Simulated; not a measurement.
# Nb5Pd4P4, r2SCAN: a self-consistent calculation at fixed positions

Program: an electronic-structure code (development build), plane waves with its own PAW datasets. The cell is strained, with displaced atoms. It was generated, and needn't be a real material.

## Input

Lengths are in Å, energies in eV and positions fractional. Keys for the starting density, mixing and convergence are left out.

```yaml
crystal:
  lattice:
    - [-0.004566, 0.010074, 3.691805]
    - [5.183524, -5.215357, 1.825161]
    - [5.333657, 5.360924, -1.838098]
  atoms:
    - { symbol: Nb, position: [0.999866, 0.004098, 0.001945] }
    - { symbol: Nb, position: [0.366104, 0.928344, 0.694114] }
    - { symbol: Nb, position: [0.319327, 0.315393, 0.923265] }
    - { symbol: Nb, position: [0.630574, 0.068414, 0.303119] }
    - { symbol: Nb, position: [0.657897, 0.691809, 0.056948] }
    - { symbol: Pd, position: [0.05529, 0.284373, 0.509321] }
    - { symbol: Pd, position: [0.397469, 0.498852, 0.285154] }
    - { symbol: Pd, position: [0.845418, 0.713814, 0.476459] }
    - { symbol: Pd, position: [0.581271, 0.527364, 0.696981] }
    - { symbol: P, position: [0.238908, 0.830473, 0.321012] }
    - { symbol: P, position: [0.091528, 0.700916, 0.811868] }
    - { symbol: P, position: [0.773715, 0.171023, 0.682308] }
    - { symbol: P, position: [0.991663, 0.299208, 0.182366] }
kpoints:
  mp_grid: { grid: [5, 3, 3], shift: [0.0, 0.5, 0.0] }
magnetization:
  spin_polarized: false
scf:
  occupations: { method: cold, width: 0.1474 }
  lower_state_search: "off"
hamiltonian:
  pseudopotentials: { kind: paw }
  xc: r2scan
basis:
  ecutwfc: 500
```

## Result

- Free energy: -53807.0932 eV per cell, -4139.0072 eV per atom (its zero depends on the PAW datasets)
- Energy extrapolated to zero smearing: -53807.0957 eV per cell
- Valence electrons: 157
- k-points at the start of the run: 23
- Spin: not polarised

Electrons near each atom are the smooth valence density's integral over a sphere (radii in Å: Nb 1.40, Pd 1.40, P 1.39). The spheres may overlap, only waves up to 11 Å⁻¹ are summed, and the values aren't ionic charges.

| Atom | Electrons |
|---|---|
| Nb 1 | 11.44 |
| Nb 2 | 11.36 |
| Nb 3 | 11.17 |
| Nb 4 | 11.36 |
| Nb 5 | 11.23 |
| Pd 6 | 17.63 |
| Pd 7 | 17.55 |
| Pd 8 | 17.65 |
| Pd 9 | 17.56 |
| P 10 | 5.13 |
| P 11 | 5.15 |
| P 12 | 5.09 |
| P 13 | 5.01 |

Long-wave Fourier components of the smooth valence density, as its integral over the cell times exp(-iG·r), in electrons:

| h k l | d, Å | Re | Im |
|---|---|---|---|
| 0 0 1 | 7.564 | -17.6 | -0.80 |
| 0 1 0 | 7.358 | -15.3 | 2.79 |
| 0 1 -1 | 5.292 | 10.5 | -0.70 |
| 0 1 1 | 5.257 | 9.29 | -0.47 |
| 0 0 2 | 3.782 | 3.20 | 0.69 |
| 0 2 0 | 3.679 | 2.12 | -4.27 |
| 1 0 0 | 3.492 | -7.75 | 2.99 |
| 1 0 -1 | 3.486 | -9.40 | -5.91 |
| 1 1 0 | 3.481 | -0.80 | -7.59 |
| 1 1 -1 | 3.480 | -8.24 | 4.98 |
| 0 1 -2 | 3.373 | 3.88 | -1.81 |
| 0 1 2 | 3.355 | 13.3 | -0.19 |
| 0 2 -1 | 3.317 | 16.6 | 2.12 |
| 0 2 1 | 3.300 | 3.58 | 0.22 |

This state isn't known to be the ground state.
